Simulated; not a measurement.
# Sm4As8, r2SCAN: a self-consistent calculation at fixed positions

Program: an electronic-structure code (development build), plane waves with its own PAW datasets. The cell is a slab in vacuum. It was generated, and needn't be a real material.

## Input

Lengths are in Å, energies in eV and positions fractional. Keys for the starting density, mixing and convergence are left out.

```yaml
crystal:
  lattice:
    - [6.422198, 0.0, 0.0]
    - [0.03782, 6.472122, 0.0]
    - [0.0, 0.0, 21.737369]
  atoms:
    - { symbol: Sm, position: [0.989078, 0.018053, 0.063105] }
    - { symbol: Sm, position: [0.500772, 0.987494, 0.225471] }
    - { symbol: Sm, position: [0.496781, 0.489101, 0.064044] }
    - { symbol: Sm, position: [0.002581, 0.504361, 0.221395] }
    - { symbol: As, position: [0.382402, 0.398269, 0.184618] }
    - { symbol: As, position: [0.126198, 0.59826, 0.043566] }
    - { symbol: As, position: [0.875442, 0.146818, 0.257351] }
    - { symbol: As, position: [0.605987, 0.886871, 0.104403] }
    - { symbol: As, position: [0.586222, 0.62673, 0.246231] }
    - { symbol: As, position: [0.881632, 0.409158, 0.101315] }
    - { symbol: As, position: [0.116402, 0.899, 0.186873] }
    - { symbol: As, position: [0.378881, 0.12043, 0.044186] }
kpoints:
  mp_grid: { grid: [3, 3, 1], shift: [0.5, 0.0, 0.0] }
magnetization:
  spin_polarized: false
scf:
  occupations: { method: fermi_dirac }
  lower_state_search: standard
hamiltonian:
  pseudopotentials: { kind: paw }
  xc: r2scan
basis:
  ecutwfc: 500
```

## Result

- Free energy: -71931.7906 eV per cell, -5994.3159 eV per atom (its zero depends on the PAW datasets)
- Energy extrapolated to zero smearing: -71931.4777 eV per cell
- Valence electrons: 184
- k-points at the start of the run: 5
- Spin: not polarised

Electrons near each atom are the smooth valence density's integral over a sphere (radii in Å: Sm 1.40, As 1.40). The spheres may overlap, only waves up to 11 Å⁻¹ are summed, and the values aren't ionic charges.

| Atom | Electrons |
|---|---|
| Sm 1 | 13.83 |
| Sm 2 | 13.97 |
| Sm 3 | 14.02 |
| Sm 4 | 13.90 |
| As 5 | 14.24 |
| As 6 | 14.21 |
| As 7 | 14.08 |
| As 8 | 14.18 |
| As 9 | 14.27 |
| As 10 | 14.32 |
| As 11 | 14.12 |
| As 12 | 14.24 |

Long-wave Fourier components of the smooth valence density, as the integral over the cell of the density times exp(-iG·r), in electrons:

| h k l | d, Å | Re | Im |
|---|---|---|---|
| 0 0 1 | 21.737 | 98.0 | -126 |
| 0 0 2 | 10.869 | -23.8 | -94.9 |
| 0 0 3 | 7.246 | -19.7 | -10.6 |
| 0 1 0 | 6.472 | -3.68 | -2.19 |
| 1 0 0 | 6.422 | -3.01 | -2.66 |
| 0 1 1 | 6.203 | -3.35 | 0.33 |
| 0 1 -1 | 6.203 | -3.23 | -3.74 |
| 1 0 1 | 6.159 | 4.15 | -8.56 |
| 1 0 -1 | 6.159 | -6.67 | -14.0 |
| 0 1 2 | 5.561 | -0.16 | 0.52 |
| 0 1 -2 | 5.561 | -1.56 | -6.71 |
| 1 0 2 | 5.529 | -4.25 | -12.5 |
| 1 0 -2 | 5.529 | 8.14 | -16.5 |
| 0 0 4 | 5.434 | 33.5 | -21.9 |

This state isn't known to be the ground state. Spin polarisation was switched off, and a magnetic state may lie much lower.
